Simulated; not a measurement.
# Sc2Ce2B2, a composed functional: a self-consistent calculation at fixed positions

Program: an electronic-structure code (development build), plane waves with its own PAW datasets. The cell is a known structure type with other elements put in, at an estimated volume. It was generated, and needn't be a real material.

## Input

Lengths are in Å, energies in eV and positions fractional. Keys for the starting density, mixing and convergence are left out.

```yaml
crystal:
  lattice:
    - [0.0, 4.134572, 0.0]
    - [4.134572, 0.0, 0.0]
    - [2.067286, 2.067286, -7.59529]
  atoms:
    - { symbol: Sc, position: [0.5, 0.0, 0.0] }
    - { symbol: Sc, position: [0.0, 0.5, 0.0] }
    - { symbol: Ce, position: [0.326, 0.326, 0.348] }
    - { symbol: Ce, position: [0.674, 0.674, 0.652] }
    - { symbol: B, position: [0.124, 0.124, 0.752] }
    - { symbol: B, position: [0.876, 0.876, 0.248] }
kpoints:
  mp_grid: { grid: [3, 3, 1], shift: [0, 0, 0] }
magnetization:
  spin_polarized: false
scf:
  occupations: { method: methfessel_paxton, width: 0.0299 }
hamiltonian:
  pseudopotentials: { kind: paw }
  xc:
    exchange: pbe
    correlation: pbe
    exx: { coeff: 0.447, omega: 0.121 }
basis:
  ecutwfc: 420
```

## Result

The hybrid ran on the mesh above. Its free energy and density were then corrected to a 5×5×3 mesh, by adding the change that a PBE run showed between the two meshes.

- Free energy: -17745.9819 eV per cell, -2957.6637 eV per atom (its zero depends on the PAW datasets)
- Valence electrons: 52
- k-points at the start of the run: 4
- Spin: not polarised

Electrons near each atom are the smooth valence density's integral over a sphere (radii in Å: Sc 1.40, Ce 1.40, B 1.15). The spheres may overlap, only waves up to 11 Å⁻¹ are summed, and the values aren't ionic charges.

| Atom | Electrons |
|---|---|
| Sc 1 | 9.45 |
| Sc 2 | 9.45 |
| Ce 3 | 9.05 |
| Ce 4 | 9.05 |
| B 5 | 2.39 |
| B 6 | 2.39 |

Long-wave Fourier components of the smooth valence density, as its integral over the cell times exp(-iG·r), in electrons:

| h k l | d, Å | Re | Im |
|---|---|---|---|
| 0 0 1 | 7.595 | 8.07 | 0.00 |
| 0 1 0 | 3.989 | -3.17 | 0.00 |
| 0 1 1 | 3.989 | -3.14 | 0.00 |
| 1 0 0 | 3.989 | -3.17 | 0.00 |
| 1 0 1 | 3.989 | -3.14 | 0.00 |
| 0 0 2 | 3.798 | 6.75 | 0.00 |
| 0 1 2 | 3.203 | 7.32 | 0.00 |
| 0 1 -1 | 3.203 | 7.33 | 0.00 |
| 1 0 2 | 3.203 | 7.32 | 0.00 |
| 1 0 -1 | 3.203 | 7.33 | 0.00 |
| 1 1 1 | 2.924 | -1.37 | 0.00 |
| 1 -1 0 | 2.924 | -1.37 | 0.00 |
| 1 1 0 | 2.728 | -15.3 | 0.00 |
| 1 1 2 | 2.728 | -15.3 | 0.00 |

A later search on this cell and these settings reached a lower state, so the state above isn't the ground state.
